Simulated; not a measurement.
# BrCl2, PBE: a self-consistent calculation at fixed positions

Program: an electronic-structure code (development build), plane waves with its own PAW datasets. The cell is a known structure type with other elements put in, at an estimated volume. It was generated, and needn't be a real material.

## Input

Lengths are in Å, energies in eV and positions fractional. Keys for the starting density, mixing and convergence are left out.

```yaml
crystal:
  lattice:
    - [1.212035, -1.764837, -3.484321]
    - [0.0, 2.140949, -3.484321]
    - [5.687199, 1.764837, 3.484321]
  atoms:
    - { symbol: Br, position: [0.0, 0.0, 0.0] }
    - { symbol: Cl, position: [0.25, 0.25, 0.75] }
    - { symbol: Cl, position: [0.75, 0.75, 0.25] }
kpoints:
  mp_grid: { grid: [5, 5, 3], shift: [0.5, 0.5, 0.5] }
magnetization:
  spin_polarized: false
scf:
  occupations: { method: fermi_dirac, width: 0.1205 }
  lower_state_search: "off"
hamiltonian:
  pseudopotentials: { kind: paw }
  xc: pbe
basis:
  ecutwfc: 420
```

## Result

- Free energy: -4940.4362 eV per cell, -1646.8121 eV per atom (its zero depends on the PAW datasets)
- Energy extrapolated to zero smearing: -4940.2885 eV per cell
- Valence electrons: 21
- k-points at the start of the run: 24
- Spin: not polarised

Electrons near each atom are the smooth valence density's integral over a sphere (radii in Å: Br 1.40, Cl 1.28). The spheres may overlap, only waves up to 11 Å⁻¹ are summed, and the values aren't ionic charges.

| Atom | Electrons |
|---|---|
| Br 1 | 5.68 |
| Cl 2 | 5.96 |
| Cl 3 | 5.96 |

Long-wave Fourier components of the smooth valence density, as its integral over the cell times exp(-iG·r), in electrons:

| h k l | d, Å | Re | Im |
|---|---|---|---|
| 0 0 1 | 6.483 | 5.61 | 0.00 |
| 0 1 0 | 3.484 | 3.43 | 0.00 |
| 1 1 -1 | 3.484 | 3.43 | 0.00 |
| 1 0 0 | 3.484 | 3.43 | 0.00 |
| 0 1 -1 | 3.328 | -4.61 | 0.00 |
| 1 1 0 | 3.328 | -4.62 | 0.00 |
| 1 0 -1 | 3.328 | -4.61 | 0.00 |
| 0 0 2 | 3.241 | -4.48 | 0.00 |
| 0 1 1 | 2.863 | 8.88 | 0.00 |
| 1 0 1 | 2.863 | 8.88 | 0.00 |
| 1 1 -2 | 2.863 | 8.87 | 0.00 |
| 0 1 -2 | 2.619 | 1.97 | 0.00 |
| 1 0 -2 | 2.619 | 1.97 | 0.00 |
| 1 1 1 | 2.619 | 1.97 | 0.00 |

This state isn't known to be the ground state.
